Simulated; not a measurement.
# Co2TbF2, PBE +U: a self-consistent calculation at fixed positions

Program: an electronic-structure code (development build), plane waves with its own PAW datasets. The cell is a known structure type with other elements put in, at an estimated volume. It was generated, and needn't be a real material.

## Input

Lengths are in Å, energies in eV and positions fractional. Keys for the starting density, mixing and convergence are left out.

```yaml
crystal:
  lattice:
    - [0.0, 3.643228, 0.0]
    - [3.643228, 0.0, 0.0]
    - [1.821614, 1.821614, -4.407032]
  atoms:
    - { symbol: Co, position: [0.75, 0.25, 0.5], spin: 3.0 }
    - { symbol: Co, position: [0.25, 0.75, 0.5], spin: 3.0 }
    - { symbol: Tb, position: [0.0, 0.0, 0.0], spin: -6.0 }
    - { symbol: F, position: [0.376, 0.376, 0.248] }
    - { symbol: F, position: [0.624, 0.624, 0.752] }
kpoints:
  mp_grid: { grid: [5, 5, 4], shift: [0.0, 0.0, 0.5] }
magnetization:
  spin_polarized: true
scf:
  occupations: { method: fermi_dirac }
hamiltonian:
  pseudopotentials: { kind: paw }
  xc: pbe
  hubbard:
    sites:
      - { species: Co, l: d, u_eff: 3.47 }
      - { species: Tb, l: f, u_eff: 3.01 }
    projectors: all-electron-ortho-atomic
basis:
  ecutwfc: 420
```

## Result

- Free energy: -21805.3468 eV per cell, -4361.0694 eV per atom (its zero depends on the PAW datasets)
- Energy extrapolated to zero smearing: -21805.2987 eV per cell
- Valence electrons: 67
- k-points at the start of the run: 50 (the crystal's symmetry wasn't imposed)
- Spin: collinear
- Total spin moment of the cell: about -3.0 μB

Electrons near each atom are the smooth valence density's integral over a sphere (radii in Å: Co 1.39, Tb 1.40, F 0.96). The spheres may overlap, only waves up to 11 Å⁻¹ are summed, and the values aren't ionic charges. The spin moments are the program's own, from other spheres that don't overlap.

| Atom | Electrons | Spin moment, μB |
|---|---|---|
| Co 1 | 16.84 | 1.71 |
| Co 2 | 16.84 | 1.71 |
| Tb 3 | 16.92 | -6.21 |
| F 4 | 6.76 | 0.02 |
| F 5 | 6.76 | 0.02 |

Long-wave Fourier components of the smooth valence density, as its integral over the cell times exp(-iG·r), in electrons:

| h k l | d, Å | Re | Im |
|---|---|---|---|
| 0 0 1 | 4.407 | -14.6 | 0.00 |
| 0 1 0 | 3.367 | 4.48 | 0.00 |
| 0 1 1 | 3.367 | 4.48 | 0.00 |
| 1 0 0 | 3.367 | 4.47 | 0.00 |
| 1 0 1 | 3.367 | 4.48 | 0.00 |
| 1 1 1 | 2.576 | -3.14 | 0.00 |
| 1 -1 0 | 2.576 | -3.14 | 0.00 |
| 0 1 2 | 2.287 | 15.0 | 0.00 |
| 0 1 -1 | 2.287 | 15.0 | 0.00 |
| 1 0 2 | 2.287 | 15.1 | 0.00 |
| 1 0 -1 | 2.287 | 15.1 | 0.00 |
| 1 1 0 | 2.224 | 29.8 | 0.00 |
| 1 1 2 | 2.224 | 29.8 | 0.00 |
| 1 -1 1 | 2.224 | 29.8 | 0.00 |

This state isn't known to be the ground state. An open f shell has many self-consistent states, and a run often ends in a higher one.
